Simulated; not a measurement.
# Ag2GdIn, a composed functional: a self-consistent calculation at fixed positions

Program: an electronic-structure code (development build), plane waves with its own PAW datasets. The cell is strained, with displaced atoms. It was generated, and needn't be a real material.

## Input

Lengths are in Å, energies in eV and positions fractional. Keys for the starting density, mixing and convergence are left out.

```yaml
crystal:
  lattice:
    - [0.020823, 3.593838, 3.629221]
    - [3.445957, 0.042906, 3.607137]
    - [3.518316, 3.644113, -0.029452]
  atoms:
    - { symbol: Ag, position: [0.307257, 0.253081, 0.180367] }
    - { symbol: Ag, position: [0.715385, 0.630226, 0.788529] }
    - { symbol: Gd, position: [0.980361, 0.956785, 0.024907] }
    - { symbol: In, position: [0.569679, 0.471147, 0.532089] }
kpoints:
  mp_grid: { grid: [5, 5, 4], shift: [0.5, 0.5, 0.5] }
magnetization:
  spin_polarized: false
scf:
  occupations: { method: fermi_dirac, width: 0.0413 }
  lower_state_search: "off"
hamiltonian:
  pseudopotentials: { kind: paw }
  xc: { exchange: rpbe, correlation: pbe }
basis:
  ecutwfc: 420
```

## Result

- Free energy: -30138.7616 eV per cell, -7534.6904 eV per atom (its zero depends on the PAW datasets)
- Energy extrapolated to zero smearing: -30138.7336 eV per cell
- Valence electrons: 69
- k-points at the start of the run: 50
- Spin: not polarised

Electrons near each atom are the smooth valence density's integral over a sphere (radii in Å: Ag 1.40, Gd 1.40, In 1.40). The spheres may overlap, only waves up to 11 Å⁻¹ are summed, and the values aren't ionic charges.

| Atom | Electrons |
|---|---|
| Ag 1 | 18.16 |
| Ag 2 | 18.29 |
| Gd 3 | 15.92 |
| In 4 | 11.64 |

Long-wave Fourier components of the smooth valence density, as its integral over the cell times exp(-iG·r), in electrons:

| h k l | d, Å | Re | Im |
|---|---|---|---|
| 0 0 1 | 4.176 | 13.8 | 0.83 |
| 1 1 1 | 4.130 | 13.4 | 11.1 |
| 1 0 0 | 4.097 | -4.22 | 6.24 |
| 0 1 0 | 4.062 | -7.34 | -2.30 |
| 1 1 0 | 3.633 | -1.58 | -4.02 |
| 1 0 1 | 3.597 | -9.24 | -6.35 |
| 0 1 1 | 3.471 | -4.60 | -11.3 |
| 0 1 -1 | 2.558 | 30.1 | 10.5 |
| 2 1 1 | 2.554 | 29.4 | 3.88 |
| 1 1 2 | 2.531 | 33.2 | 7.21 |
| 1 0 -1 | 2.528 | 32.2 | -1.98 |
| 1 2 1 | 2.491 | 25.4 | 13.7 |
| 1 -1 0 | 2.465 | 32.8 | -13.9 |
| 1 1 -1 | 2.195 | -14.5 | 1.17 |

This state isn't known to be the ground state.
